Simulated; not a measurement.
# BeGa15N16, PBE: a self-consistent calculation at fixed positions

Program: an electronic-structure code (development build), plane waves with its own PAW datasets. The cell is a crystal's, with a point defect. It was generated, and needn't be a real material.

## Input

Lengths are in Å, energies in eV and positions fractional. Keys for the starting density, mixing and convergence are left out.

```yaml
crystal:
  lattice:
    - [-4.4649887, 4.4649887, 4.4649887]
    - [4.4649887, -4.4649887, 4.4649887]
    - [4.4649887, 4.4649887, -4.4649887]
  atoms:
    - { symbol: Be, position: [0.0, 0.0, 0.0] }
    - { symbol: Ga, position: [0.0, 0.25, 0.75] }
    - { symbol: Ga, position: [0.0, 0.5, 0.5] }
    - { symbol: Ga, position: [0.0, 0.75, 0.25] }
    - { symbol: Ga, position: [0.25, 0.0, 0.75] }
    - { symbol: Ga, position: [0.25, 0.25, 0.5] }
    - { symbol: Ga, position: [0.25, 0.5, 0.25] }
    - { symbol: Ga, position: [0.25, 0.75, 0.0] }
    - { symbol: Ga, position: [0.5, 0.0, 0.5] }
    - { symbol: Ga, position: [0.5, 0.25, 0.25] }
    - { symbol: Ga, position: [0.5, 0.5, 0.0] }
    - { symbol: Ga, position: [0.5, 0.75, 0.75] }
    - { symbol: Ga, position: [0.75, 0.0, 0.25] }
    - { symbol: Ga, position: [0.75, 0.25, 0.0] }
    - { symbol: Ga, position: [0.75, 0.5, 0.75] }
    - { symbol: Ga, position: [0.75, 0.75, 0.5] }
    - { symbol: "N", position: [0.261653135, 0.261653135, 0.261653135], spin: 0.25 }
    - { symbol: "N", position: [0.25, 0.5, 0.0] }
    - { symbol: "N", position: [0.25, 0.75, 0.75] }
    - { symbol: "N", position: [0.25, 0.0, 0.5] }
    - { symbol: "N", position: [0.5, 0.25, 0.0] }
    - { symbol: "N", position: [0.5, 0.5, 0.75] }
    - { symbol: "N", position: [0.5, 0.75, 0.5] }
    - { symbol: "N", position: [0.5, 0.0, 0.25] }
    - { symbol: "N", position: [0.75, 0.25, 0.75] }
    - { symbol: "N", position: [0.75, 0.5, 0.5] }
    - { symbol: "N", position: [0.75, 0.75, 0.25] }
    - { symbol: "N", position: [0.738346865, 0.0, 0.0], spin: 0.25 }
    - { symbol: "N", position: [0.0, 0.25, 0.5] }
    - { symbol: "N", position: [0.0, 0.5, 0.25] }
    - { symbol: "N", position: [0.0, 0.738346865, 0.0], spin: 0.25 }
    - { symbol: "N", position: [0.0, 0.0, 0.738346865], spin: 0.25 }
kpoints:
  mp_grid: { grid: [3, 3, 3], shift: [0.5, 0.5, 0.5] }
magnetization:
  spin_polarized: true
scf:
  occupations: { method: fermi_dirac }
hamiltonian:
  pseudopotentials: { kind: paw }
  xc: pbe
basis:
  ecutwfc: 420
```

## Result

- Free energy: -62993.8964 eV per cell, -1968.5593 eV per atom (its zero depends on the PAW datasets)
- Energy extrapolated to zero smearing: -62993.7915 eV per cell
- Valence electrons: 277
- k-points at the start of the run: 4
- Spin: collinear, with every site's spin moment under 0.01 μB

Electrons near each atom are the smooth valence density's integral over a sphere (radii in Å: Be 1.31, Ga 1.40, N 1.02). The spheres may overlap, only waves up to 11 Å⁻¹ are summed, and the values aren't ionic charges.

| Atom | Electrons |
|---|---|
| Be 1 | 1.90 |
| Ga 2 | 13.17 |
| Ga 3 | 13.14 |
| Ga 4 | 13.17 |
| Ga 5 | 13.17 |
| Ga 6 | 13.17 |
| Ga 7 | 13.17 |
| Ga 8 | 13.17 |
| Ga 9 | 13.14 |
| Ga 10 | 13.17 |
| Ga 11 | 13.14 |
| Ga 12 | 13.17 |
| Ga 13 | 13.17 |
| Ga 14 | 13.17 |
| Ga 15 | 13.17 |
| Ga 16 | 13.17 |
| N 17 | 4.98 |
| N 18 | 5.03 |
| N 19 | 5.03 |
| N 20 | 5.03 |
| N 21 | 5.03 |
| N 22 | 5.03 |
| N 23 | 5.03 |
| N 24 | 5.03 |
| N 25 | 5.03 |
| N 26 | 5.03 |
| N 27 | 5.03 |
| N 28 | 4.98 |
| N 29 | 5.03 |
| N 30 | 5.03 |
| N 31 | 4.98 |
| N 32 | 4.98 |

Long-wave Fourier components of the smooth valence density, as its integral over the cell times exp(-iG·r), in electrons:

| h k l | d, Å | Re | Im |
|---|---|---|---|
| 0 0 1 | 6.314 | -10.9 | 0.00 |
| 0 1 0 | 6.314 | -10.9 | 0.00 |
| 0 1 -1 | 6.314 | -10.9 | 0.00 |
| 1 0 0 | 6.314 | -10.9 | 0.00 |
| 1 0 -1 | 6.314 | -10.9 | 0.00 |
| 1 -1 0 | 6.314 | -10.9 | 0.00 |
| 1 1 -1 | 4.465 | -10.9 | 0.00 |
| 1 -1 1 | 4.465 | -10.9 | 0.00 |
| 1 -1 -1 | 4.465 | -10.9 | 0.00 |
| 0 1 1 | 3.646 | -9.66 | 0.59 |
| 0 1 -2 | 3.646 | -9.66 | 0.59 |
| 0 2 -1 | 3.646 | -9.66 | -0.59 |
| 1 0 1 | 3.646 | -9.66 | 0.59 |
| 1 0 -2 | 3.646 | -9.66 | 0.59 |

This state isn't known to be the ground state.
